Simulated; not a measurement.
# Al2Cu3RhMn2, PBE: a self-consistent calculation at fixed positions

Program: an electronic-structure code (development build), plane waves with its own PAW datasets. The cell is a crystal's, with a point defect. It was generated, and needn't be a real material.

## Input

Lengths are in Å, energies in eV and positions fractional. Keys for the starting density, mixing and convergence are left out.

```yaml
crystal:
  lattice:
    - [-3.019479, 0.025015, 2.985979]
    - [3.096816, -0.020705, 3.063315]
    - [-0.045721, 6.028389, 0.00431]
  atoms:
    - { symbol: Al, position: [0.967474, 0.017316, 0.010749] }
    - { symbol: Al, position: [0.55134, 0.498751, 0.507455] }
    - { symbol: Cu, position: [0.053502, 0.527763, 0.260232] }
    - { symbol: Cu, position: [0.464386, 0.023092, 0.737628] }
    - { symbol: Cu, position: [0.003449, 0.453154, 0.746876] }
    - { symbol: Rh, position: [0.485351, 0.031186, 0.249665] }
    - { symbol: Mn, position: [0.991579, 0.945942, 0.522918] }
    - { symbol: Mn, position: [0.455504, 0.496406, 0.054842] }
kpoints:
  mp_grid: { grid: [4, 4, 3], shift: [0.5, 0.5, 0.5] }
magnetization:
  spin_polarized: false
scf:
  occupations: { method: fermi_dirac, width: 0.138 }
  lower_state_search: "off"
hamiltonian:
  pseudopotentials: { kind: paw }
  xc: pbe
basis:
  ecutwfc: 420
```

## Result

- Free energy: -35149.6333 eV per cell, -4393.7042 eV per atom (its zero depends on the PAW datasets)
- Energy extrapolated to zero smearing: -35149.2446 eV per cell
- Valence electrons: 110
- k-points at the start of the run: 24
- Spin: not polarised

Electrons near each atom are the smooth valence density's integral over a sphere (radii in Å: Al 1.40, Cu 1.40, Rh 1.40, Mn 1.40). The spheres may overlap, only waves up to 11 Å⁻¹ are summed, and the values aren't ionic charges.

| Atom | Electrons |
|---|---|
| Al 1 | 2.22 |
| Al 2 | 2.30 |
| Cu 3 | 18.96 |
| Cu 4 | 18.64 |
| Cu 5 | 18.67 |
| Rh 6 | 16.42 |
| Mn 7 | 14.53 |
| Mn 8 | 14.70 |

Long-wave Fourier components of the smooth valence density, as its integral over the cell times exp(-iG·r), in electrons:

| h k l | d, Å | Re | Im |
|---|---|---|---|
| 0 0 1 | 6.028 | -3.49 | -0.08 |
| 0 1 0 | 4.356 | -3.24 | -3.27 |
| 1 0 0 | 4.246 | 3.17 | -12.7 |
| 0 1 -1 | 3.546 | -25.9 | -13.3 |
| 0 1 1 | 3.514 | -13.0 | 5.17 |
| 1 0 1 | 3.491 | -23.5 | -0.05 |
| 1 0 -1 | 3.452 | -16.2 | -6.03 |
| 1 -1 0 | 3.057 | -31.3 | -1.79 |
| 1 1 0 | 3.024 | -31.5 | 10.3 |
| 0 0 2 | 3.014 | -35.2 | -10.8 |
| 1 -1 1 | 2.743 | 3.12 | 0.60 |
| 1 -1 -1 | 2.710 | 0.32 | 10.3 |
| 1 1 1 | 2.705 | 15.0 | -8.33 |
| 1 1 -1 | 2.701 | -11.1 | 6.11 |

This state isn't known to be the ground state.
